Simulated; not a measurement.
# YMn2Sn2, HSE06: a self-consistent calculation at fixed positions

Program: an electronic-structure code (development build), plane waves with its own PAW datasets. The cell is a known structure type with other elements put in, at an estimated volume. It was generated, and needn't be a real material.

## Input

Lengths are in Å, energies in eV and positions fractional. Keys for the starting density, mixing and convergence are left out.

```yaml
crystal:
  lattice:
    - [0.0, 4.242439, 0.0]
    - [4.242439, 0.0, 0.0]
    - [2.121219, 2.121219, -5.565826]
  atoms:
    - { symbol: "Y", position: [0.0, 0.0, 0.0] }
    - { symbol: Mn, position: [0.75, 0.25, 0.5] }
    - { symbol: Mn, position: [0.25, 0.75, 0.5] }
    - { symbol: Sn, position: [0.3799, 0.3799, 0.2402] }
    - { symbol: Sn, position: [0.6201, 0.6201, 0.7598] }
kpoints:
  mp_grid: { grid: [3, 3, 2], shift: [0, 0, 0] }
magnetization:
  spin_polarized: false
scf:
  occupations: { method: fermi_dirac }
hamiltonian:
  pseudopotentials: { kind: paw }
  xc: hse06
basis:
  ecutwfc: 420
```

## Result

The hybrid ran on the mesh above. Its free energy and density were then corrected to a 5×5×3 mesh, by adding the change that a PBE run showed between the two meshes.

- Free energy: -23699.6638 eV per cell, -4739.9328 eV per atom (its zero depends on the PAW datasets)
- Valence electrons: 69
- k-points at the start of the run: 8
- Spin: not polarised

Electrons near each atom are the smooth valence density's integral over a sphere (radii in Å: Y 1.40, Mn 1.40, Sn 1.40). The spheres may overlap, only waves up to 11 Å⁻¹ are summed, and the values aren't ionic charges.

| Atom | Electrons |
|---|---|
| Y 1 | 8.71 |
| Mn 2 | 14.51 |
| Mn 3 | 14.51 |
| Sn 4 | 12.66 |
| Sn 5 | 12.66 |

Long-wave Fourier components of the smooth valence density, as its integral over the cell times exp(-iG·r), in electrons:

| h k l | d, Å | Re | Im |
|---|---|---|---|
| 0 0 1 | 5.566 | -16.9 | 0.00 |
| 0 1 0 | 3.964 | -7.78 | 0.00 |
| 0 1 1 | 3.964 | -7.79 | 0.00 |
| 1 0 0 | 3.964 | -7.78 | 0.00 |
| 1 0 1 | 3.964 | -7.79 | 0.00 |
| 1 1 1 | 3.000 | 0.80 | 0.00 |
| 1 -1 0 | 3.000 | 0.81 | 0.00 |
| 0 1 -1 | 2.793 | 14.4 | 0.00 |
| 1 0 -1 | 2.793 | 14.4 | 0.00 |
| 0 1 2 | 2.793 | 14.5 | 0.00 |
| 1 0 2 | 2.793 | 14.5 | 0.00 |
| 0 0 2 | 2.783 | 9.22 | 0.00 |
| 1 1 0 | 2.641 | 24.3 | 0.00 |
| 1 -1 1 | 2.641 | 24.3 | 0.00 |

This state isn't known to be the ground state.
